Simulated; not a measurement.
# Co2Br3Li7, r2SCAN: a self-consistent calculation at fixed positions

Program: an electronic-structure code (development build), plane waves with its own PAW datasets. The cell is a known structure type with other elements put in, at an estimated volume. It was generated, and needn't be a real material.

## Input

Lengths are in Å, energies in eV and positions fractional. Keys for the starting density, mixing and convergence are left out.

```yaml
crystal:
  lattice:
    - [0.0, 4.141927, 0.0]
    - [4.141927, 0.0, 0.0]
    - [2.070963, 2.070963, -11.09133]
  atoms:
    - { symbol: Co, position: [0.0933, 0.0933, 0.8134] }
    - { symbol: Co, position: [0.9067, 0.9067, 0.1866] }
    - { symbol: Br, position: [0.3134, 0.3134, 0.3732] }
    - { symbol: Br, position: [0.6866, 0.6866, 0.6268] }
    - { symbol: Li, position: [0.5933, 0.0933, 0.8134] }
    - { symbol: Li, position: [0.0933, 0.5933, 0.8134] }
    - { symbol: Li, position: [0.4067, 0.9067, 0.1866] }
    - { symbol: Li, position: [0.9067, 0.4067, 0.1866] }
    - { symbol: Li, position: [0.0, 0.0, 0.0] }
    - { symbol: Br, position: [0.5, 0.5, 0.0] }
    - { symbol: Li, position: [0.1865, 0.1865, 0.627] }
    - { symbol: Li, position: [0.8135, 0.8135, 0.373] }
kpoints:
  mp_grid: { grid: [5, 5, 2], shift: [0.5, 0.5, 0.5] }
magnetization:
  spin_polarized: false
scf:
  occupations: { method: fermi_dirac, width: 0.1447 }
  lower_state_search: "off"
hamiltonian:
  pseudopotentials: { kind: paw }
  xc: r2scan
basis:
  ecutwfc: 500
```

## Result

- Free energy: -20075.2855 eV per cell, -1672.9405 eV per atom (its zero depends on the PAW datasets)
- Energy extrapolated to zero smearing: -20074.8588 eV per cell
- Valence electrons: 76
- k-points at the start of the run: 15
- Spin: not polarised

Electrons near each atom are the smooth valence density's integral over a sphere (radii in Å: Co 1.39, Br 1.40, Li 1.40). The spheres may overlap, only waves up to 11 Å⁻¹ are summed, and the values aren't ionic charges.

| Atom | Electrons |
|---|---|
| Co 1 | 16.87 |
| Co 2 | 16.87 |
| Br 3 | 6.08 |
| Br 4 | 6.08 |
| Li 5 | 3.36 |
| Li 6 | 3.36 |
| Li 7 | 3.36 |
| Li 8 | 3.36 |
| Li 9 | 3.36 |
| Br 10 | 6.04 |
| Li 11 | 2.87 |
| Li 12 | 2.87 |

Long-wave Fourier components of the smooth valence density, as its integral over the cell times exp(-iG·r), in electrons:

| h k l | d, Å | Re | Im |
|---|---|---|---|
| 0 0 1 | 11.091 | 13.6 | 0.00 |
| 0 0 2 | 5.546 | -21.3 | 0.00 |
| 0 1 0 | 4.072 | 20.3 | 0.00 |
| 0 1 1 | 4.072 | 20.3 | 0.00 |
| 1 0 0 | 4.072 | 20.3 | 0.00 |
| 1 0 1 | 4.072 | 20.3 | 0.00 |
| 0 0 3 | 3.697 | -19.1 | 0.00 |
| 0 1 2 | 3.614 | -3.58 | 0.00 |
| 0 1 -1 | 3.614 | -3.58 | 0.00 |
| 1 0 2 | 3.614 | -3.58 | 0.00 |
| 1 0 -1 | 3.614 | -3.58 | 0.00 |
| 0 1 3 | 3.028 | -28.3 | 0.00 |
| 0 1 -2 | 3.028 | -28.3 | 0.00 |
| 1 0 3 | 3.028 | -28.3 | 0.00 |

This state isn't known to be the ground state.
